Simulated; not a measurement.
# S8Al4Li4, a composed functional: a self-consistent calculation at fixed positions

Program: an electronic-structure code (development build), plane waves with its own PAW datasets. The cell is a known structure type with other elements put in, at an estimated volume. It was generated, and needn't be a real material.

## Input

Lengths are in Å, energies in eV and positions fractional. Keys for the starting density, mixing and convergence are left out.

```yaml
crystal:
  lattice:
    - [6.609599, 0.0, 0.0]
    - [0.0, 8.007508, 0.0]
    - [0.0, 0.0, 6.319749]
  atoms:
    - { symbol: S, position: [0.0637, 0.1152, 0.6337] }
    - { symbol: S, position: [0.9363, 0.8848, 0.1337] }
    - { symbol: S, position: [0.4363, 0.6152, 0.1337] }
    - { symbol: S, position: [0.5637, 0.3848, 0.6337] }
    - { symbol: S, position: [0.406, 0.1371, 0.1131] }
    - { symbol: S, position: [0.594, 0.8629, 0.6131] }
    - { symbol: S, position: [0.094, 0.6371, 0.6131] }
    - { symbol: S, position: [0.906, 0.3629, 0.1131] }
    - { symbol: Al, position: [0.0735, 0.1256, 0.0] }
    - { symbol: Al, position: [0.9265, 0.8744, 0.5] }
    - { symbol: Al, position: [0.4265, 0.6256, 0.5] }
    - { symbol: Al, position: [0.5735, 0.3744, 0.0] }
    - { symbol: Li, position: [0.0849, 0.6188, 0.003] }
    - { symbol: Li, position: [0.9151, 0.3812, 0.503] }
    - { symbol: Li, position: [0.4151, 0.1188, 0.503] }
    - { symbol: Li, position: [0.5849, 0.8812, 0.003] }
kpoints:
  mp_grid: { grid: [3, 3, 3], shift: [0.0, 0.0, 0.5] }
magnetization:
  spin_polarized: false
scf:
  occupations: { method: fermi_dirac }
  lower_state_search: "off"
hamiltonian:
  pseudopotentials: { kind: paw }
  xc:
    exchange: { pbe: { weight: 1.0, kappa: 0.675, mu: 0.2247 } }
    correlation: pbe
basis:
  ecutwfc: 420
```

## Result

- Free energy: -10201.8893 eV per cell, -637.6181 eV per atom (its zero depends on the PAW datasets)
- Energy extrapolated to zero smearing: -10201.8893 eV per cell
- Valence electrons: 72
- k-points at the start of the run: 8
- Spin: not polarised

Electrons near each atom are the smooth valence density's integral over a sphere (radii in Å: S 1.32, Al 1.40, Li 1.40). The spheres may overlap, only waves up to 11 Å⁻¹ are summed, and the values aren't ionic charges.

| Atom | Electrons |
|---|---|
| S 1 | 5.44 |
| S 2 | 5.44 |
| S 3 | 5.44 |
| S 4 | 5.44 |
| S 5 | 5.43 |
| S 6 | 5.43 |
| S 7 | 5.43 |
| S 8 | 5.43 |
| Al 9 | 2.31 |
| Al 10 | 2.31 |
| Al 11 | 2.31 |
| Al 12 | 2.31 |
| Li 13 | 2.78 |
| Li 14 | 2.78 |
| Li 15 | 2.78 |
| Li 16 | 2.78 |

Long-wave Fourier components of the smooth valence density, as its integral over the cell times exp(-iG·r), in electrons:

| h k l | d, Å | Re | Im |
|---|---|---|---|
| 1 1 0 | 5.097 | 0.70 | 0.00 |
| 1 -1 0 | 5.097 | 0.70 | 0.00 |
| 0 1 1 | 4.961 | 0.07 | -0.31 |
| 0 1 -1 | 4.961 | -0.07 | -0.31 |
| 0 2 0 | 4.004 | 0.20 | 0.00 |
| 1 1 1 | 3.968 | -0.14 | 0.65 |
| 1 1 -1 | 3.968 | 0.14 | 0.65 |
| 1 -1 1 | 3.968 | -0.14 | 0.65 |
| 1 -1 -1 | 3.968 | 0.14 | 0.65 |
| 1 2 0 | 3.425 | -17.6 | 0.00 |
| 1 -2 0 | 3.425 | 17.6 | 0.00 |
| 2 0 0 | 3.305 | 18.6 | 0.00 |
| 0 0 2 | 3.160 | 10.2 | -23.5 |
| 2 1 0 | 3.055 | 6.22 | 0.00 |

This state isn't known to be the ground state.
